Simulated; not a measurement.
# K2PdC2, ωPBEh: a self-consistent calculation at fixed positions

Program: an electronic-structure code (development build), plane waves with its own PAW datasets. The cell is a known structure type with other elements put in, at an estimated volume. It was generated, and needn't be a real material.

## Input

Lengths are in Å, energies in eV and positions fractional. Keys for the starting density, mixing and convergence are left out.

```yaml
crystal:
  lattice:
    - [2.759527, 4.779641, 0.0]
    - [-2.759527, 4.779641, 0.0]
    - [0.0, 0.0, 5.199115]
  atoms:
    - { symbol: K, position: [0.3333, 0.3334, 0.2736] }
    - { symbol: K, position: [0.6667, 0.6666, 0.7264] }
    - { symbol: Pd, position: [0.0, 0.0, 0.0] }
    - { symbol: C, position: [0.0, 0.0, 0.3811] }
    - { symbol: C, position: [0.0, 0.0, 0.6189] }
kpoints:
  mp_grid: { grid: [2, 2, 2], shift: [0, 0, 0] }
magnetization:
  spin_polarized: false
scf:
  occupations: { method: fermi_dirac }
hamiltonian:
  pseudopotentials: { kind: paw }
  xc: wpbeh
basis:
  ecutwfc: 420
```

## Result

The hybrid ran on the mesh above. Its free energy and density were then corrected to a 4×4×4 mesh, by adding the change that a PBE run showed between the two meshes.

- Free energy: -10554.1172 eV per cell, -2110.8234 eV per atom (its zero depends on the PAW datasets)
- Valence electrons: 44
- k-points at the start of the run: 6
- Spin: not polarised

Electrons near each atom are the smooth valence density's integral over a sphere (radii in Å: K 1.40, Pd 1.40, C 1.06). The spheres may overlap, only waves up to 11 Å⁻¹ are summed, and the values aren't ionic charges.

| Atom | Electrons |
|---|---|
| K 1 | 7.81 |
| K 2 | 7.81 |
| Pd 3 | 17.62 |
| C 4 | 4.34 |
| C 5 | 4.34 |

Long-wave Fourier components of the smooth valence density, as its integral over the cell times exp(-iG·r), in electrons:

| h k l | d, Å | Re | Im |
|---|---|---|---|
| 0 0 1 | 5.199 | 8.46 | 0.00 |
| 1 0 0 | 4.780 | 15.1 | 0.00 |
| 1 1 0 | 4.780 | 15.1 | 0.00 |
| 0 1 0 | 4.780 | 15.1 | 0.00 |
| 1 0 1 | 3.519 | 0.03 | 0.00 |
| 1 0 -1 | 3.519 | 19.7 | 0.00 |
| 1 1 1 | 3.519 | 19.7 | 0.00 |
| 1 1 -1 | 3.519 | 0.03 | 0.00 |
| 0 1 1 | 3.519 | 0.03 | 0.00 |
| 0 1 -1 | 3.519 | 19.7 | 0.00 |
| 2 1 0 | 2.760 | 24.3 | 0.00 |
| 1 -1 0 | 2.760 | 24.3 | 0.00 |
| 1 2 0 | 2.760 | 24.3 | 0.00 |
| 0 0 2 | 2.600 | 2.26 | 0.00 |

This state isn't known to be the ground state.
